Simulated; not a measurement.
# Ag4BAs2, a composed functional: a self-consistent calculation at fixed positions

Program: an electronic-structure code (development build), plane waves with its own PAW datasets. The cell is a known structure type with other elements put in, at an estimated volume. It was generated, and needn't be a real material.

## Input

Lengths are in Å, energies in eV and positions fractional. Keys for the starting density, mixing and convergence are left out.

```yaml
crystal:
  lattice:
    - [4.256158, 0.0, 0.0]
    - [-2.128079, 3.685947, 0.0]
    - [-2.128079, 1.228649, 7.852983]
  atoms:
    - { symbol: Ag, position: [0.4378, 0.5622, 0.3134] }
    - { symbol: Ag, position: [0.5622, 0.4378, 0.6866] }
    - { symbol: Ag, position: [0.1435, 0.8565, 0.4305] }
    - { symbol: Ag, position: [0.8565, 0.1435, 0.5695] }
    - { symbol: B, position: [0.0, 0.0, 0.0] }
    - { symbol: As, position: [0.2493, 0.7507, 0.7479] }
    - { symbol: As, position: [0.7507, 0.2493, 0.2521] }
kpoints:
  mp_grid: { grid: [5, 5, 3], shift: [0.0, 0.0, 0.5] }
magnetization:
  spin_polarized: false
scf:
  occupations: { method: fermi_dirac, width: 0.0262 }
  lower_state_search: "off"
hamiltonian:
  pseudopotentials: { kind: paw }
  xc: { exchange: { rpbe: 0.66, slater: 0.34 }, correlation: pbesol }
basis:
  ecutwfc: 420
```

## Result

- Free energy: -39964.7095 eV per cell, -5709.2442 eV per atom (its zero depends on the PAW datasets)
- Energy extrapolated to zero smearing: -39964.7075 eV per cell
- Valence electrons: 109
- k-points at the start of the run: 24
- Spin: not polarised

Electrons near each atom are the smooth valence density's integral over a sphere (radii in Å: Ag 1.40, B 1.15, As 1.40). The spheres may overlap, only waves up to 11 Å⁻¹ are summed, and the values aren't ionic charges.

| Atom | Electrons |
|---|---|
| Ag 1 | 18.42 |
| Ag 2 | 18.42 |
| Ag 3 | 18.45 |
| Ag 4 | 18.45 |
| B 5 | 1.87 |
| As 6 | 14.22 |
| As 7 | 14.22 |

Long-wave Fourier components of the smooth valence density, as its integral over the cell times exp(-iG·r), in electrons:

| h k l | d, Å | Re | Im |
|---|---|---|---|
| 0 0 1 | 7.853 | -43.7 | 0.00 |
| 0 0 2 | 3.926 | -23.1 | 0.00 |
| 0 1 0 | 3.642 | -7.01 | 0.00 |
| 1 0 0 | 3.642 | -7.01 | 0.00 |
| 1 -1 -1 | 3.642 | -7.01 | 0.00 |
| 0 1 1 | 3.518 | -7.22 | 0.00 |
| 1 0 -1 | 3.518 | -7.22 | 0.00 |
| 1 -1 0 | 3.518 | -7.22 | 0.00 |
| 0 1 -1 | 3.124 | -1.16 | 0.00 |
| 1 0 1 | 3.124 | -1.16 | 0.00 |
| 1 -1 -2 | 3.124 | -1.16 | 0.00 |
| 0 1 2 | 2.903 | 5.68 | 0.00 |
| 1 0 -2 | 2.903 | 5.68 | 0.00 |
| 1 -1 1 | 2.903 | 5.68 | 0.00 |

This state isn't known to be the ground state.
